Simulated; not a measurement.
# B2SrAg2, r2SCAN: a self-consistent calculation at fixed positions

Program: an electronic-structure code (development build), plane waves with its own PAW datasets. The cell is a crystal's, with a point defect. It was generated, and needn't be a real material.

## Input

Lengths are in Å, energies in eV and positions fractional. Keys for the starting density, mixing and convergence are left out.

```yaml
crystal:
  lattice:
    - [-0.038219, 4.221503, 0.035413]
    - [4.066918, -0.038219, 0.039343]
    - [1.966387, 2.048469, -5.128548]
  atoms:
    - { symbol: B, position: [0.397755, 0.431078, 0.244179] }
    - { symbol: B, position: [0.624782, 0.522187, 0.793027] }
    - { symbol: Sr, position: [0.73292, 0.236385, 0.477406] }
    - { symbol: Ag, position: [0.244565, 0.683588, 0.545027] }
    - { symbol: Ag, position: [0.958708, 0.016667, 0.030243] }
kpoints:
  mp_grid: { grid: [5, 5, 4], shift: [0.0, 0.0, 0.0] }
magnetization:
  spin_polarized: false
scf:
  occupations: { method: fermi_dirac }
  lower_state_search: "off"
hamiltonian:
  pseudopotentials: { kind: paw }
  xc: r2scan
basis:
  ecutwfc: 500
```

## Result

- Free energy: -19068.8697 eV per cell, -3813.7739 eV per atom (its zero depends on the PAW datasets)
- Energy extrapolated to zero smearing: -19068.8216 eV per cell
- Valence electrons: 54
- k-points at the start of the run: 51
- Spin: not polarised

Electrons near each atom are the smooth valence density's integral over a sphere (radii in Å: B 1.15, Sr 1.40, Ag 1.40). The spheres may overlap, only waves up to 11 Å⁻¹ are summed, and the values aren't ionic charges.

| Atom | Electrons |
|---|---|
| B 1 | 2.43 |
| B 2 | 2.32 |
| Sr 3 | 8.45 |
| Ag 4 | 18.26 |
| Ag 5 | 17.90 |

Long-wave Fourier components of the smooth valence density, as its integral over the cell times exp(-iG·r), in electrons:

| h k l | d, Å | Re | Im |
|---|---|---|---|
| 0 0 1 | 5.165 | -6.25 | 0.33 |
| 1 0 0 | 3.930 | 11.3 | -4.72 |
| 1 0 1 | 3.884 | 17.0 | 9.99 |
| 0 1 0 | 3.808 | 5.62 | 5.33 |
| 0 1 1 | 3.759 | 13.0 | -12.9 |
| 1 -1 0 | 2.956 | -2.15 | 8.54 |
| 1 1 1 | 2.901 | -1.76 | -4.02 |
| 1 0 -1 | 2.690 | 7.90 | 12.0 |
| 0 1 -1 | 2.653 | 19.4 | -3.61 |
| 1 0 2 | 2.646 | 5.24 | -7.86 |
| 0 1 2 | 2.603 | 14.6 | 2.16 |
| 0 0 2 | 2.582 | 21.9 | -8.68 |
| 1 -1 1 | 2.568 | 24.2 | -4.69 |
| 1 -1 -1 | 2.563 | 23.6 | 4.34 |

This state isn't known to be the ground state.
